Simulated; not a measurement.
# Ni4Ti4As4, a composed functional +U: a self-consistent calculation at fixed positions

Program: an electronic-structure code (development build), plane waves with its own PAW datasets. The cell is a known structure type with other elements put in, at an estimated volume. It was generated, and needn't be a real material.

## Input

Lengths are in Å, energies in eV and positions fractional. Keys for the starting density, mixing and convergence are left out.

```yaml
crystal:
  lattice:
    - [6.251405, 0.0, 0.0]
    - [0.0, 3.766239, 0.0]
    - [0.0, 0.0, 7.29166]
  atoms:
    - { symbol: Ni, position: [0.855, 0.25, 0.064] }
    - { symbol: Ni, position: [0.645, 0.75, 0.564] }
    - { symbol: Ni, position: [0.355, 0.25, 0.436] }
    - { symbol: Ni, position: [0.145, 0.75, 0.936] }
    - { symbol: Ti, position: [0.972, 0.25, 0.684] }
    - { symbol: Ti, position: [0.528, 0.75, 0.184] }
    - { symbol: Ti, position: [0.472, 0.25, 0.816] }
    - { symbol: Ti, position: [0.028, 0.75, 0.316] }
    - { symbol: As, position: [0.243, 0.25, 0.122] }
    - { symbol: As, position: [0.257, 0.75, 0.622] }
    - { symbol: As, position: [0.743, 0.25, 0.378] }
    - { symbol: As, position: [0.757, 0.75, 0.878] }
kpoints:
  mp_grid: { grid: [3, 5, 3], shift: [0.5, 0.5, 0.0] }
magnetization:
  spin_polarized: false
scf:
  occupations: { method: gaussian, width: 0.1329 }
  lower_state_search: "off"
hamiltonian:
  pseudopotentials: { kind: paw }
  xc: { exchange: r2scan, correlation: pbesol }
  hubbard:
    projectors: all-electron-ortho-atomic
    sites:
      - { species: Ni, l: d, u_eff: 2.02 }
      - { species: Ti, l: d, u_eff: 2.08 }
basis:
  ecutwfc: 500
```

## Result

- Free energy: -52908.5290 eV per cell, -4409.0441 eV per atom (its zero depends on the PAW datasets)
- Energy extrapolated to zero smearing: -52908.5025 eV per cell
- Valence electrons: 180
- k-points at the start of the run: 12
- Spin: not polarised

Electrons near each atom are the smooth valence density's integral over a sphere (radii in Å: Ni 1.38, Ti 1.40, As 1.40). The spheres may overlap, only waves up to 11 Å⁻¹ are summed, and the values aren't ionic charges.

| Atom | Electrons |
|---|---|
| Ni 1 | 18.00 |
| Ni 2 | 18.00 |
| Ni 3 | 18.00 |
| Ni 4 | 18.00 |
| Ti 5 | 10.80 |
| Ti 6 | 10.80 |
| Ti 7 | 10.80 |
| Ti 8 | 10.80 |
| As 9 | 14.60 |
| As 10 | 14.60 |
| As 11 | 14.60 |
| As 12 | 14.60 |

Eigenvalues of the Hubbard occupation matrices (for one spin):

- Ni 1 3d: 0.86 0.87 0.92 0.92 0.93
- Ni 2 3d: 0.86 0.87 0.92 0.92 0.93
- Ni 3 3d: 0.86 0.87 0.92 0.92 0.93
- Ni 4 3d: 0.86 0.87 0.92 0.92 0.93
- Ti 5 3d: 0.20 0.23 0.27 0.34 0.42
- Ti 6 3d: 0.20 0.23 0.27 0.34 0.42
- Ti 7 3d: 0.20 0.23 0.27 0.34 0.42
- Ti 8 3d: 0.20 0.23 0.27 0.34 0.42

Long-wave Fourier components of the smooth valence density, as its integral over the cell times exp(-iG·r), in electrons:

| h k l | d, Å | Re | Im |
|---|---|---|---|
| 1 0 1 | 4.746 | 22.5 | 0.00 |
| 1 0 -1 | 4.746 | 22.5 | 0.00 |
| 0 0 2 | 3.646 | 20.5 | 0.00 |
| 0 1 1 | 3.346 | -23.7 | 0.00 |
| 0 1 -1 | 3.346 | 23.7 | 0.00 |
| 1 0 2 | 3.149 | -5.70 | 0.00 |
| 1 0 -2 | 3.149 | 5.70 | 0.00 |
| 2 0 0 | 3.126 | -27.2 | 0.00 |
| 1 1 1 | 2.950 | 8.81 | 0.00 |
| 1 1 -1 | 2.950 | 8.81 | 0.00 |
| 1 -1 1 | 2.950 | -8.81 | 0.00 |
| 1 -1 -1 | 2.950 | -8.81 | 0.00 |
| 2 0 1 | 2.873 | 9.24 | 0.00 |
| 2 0 -1 | 2.873 | -9.24 | 0.00 |

This state isn't known to be the ground state.
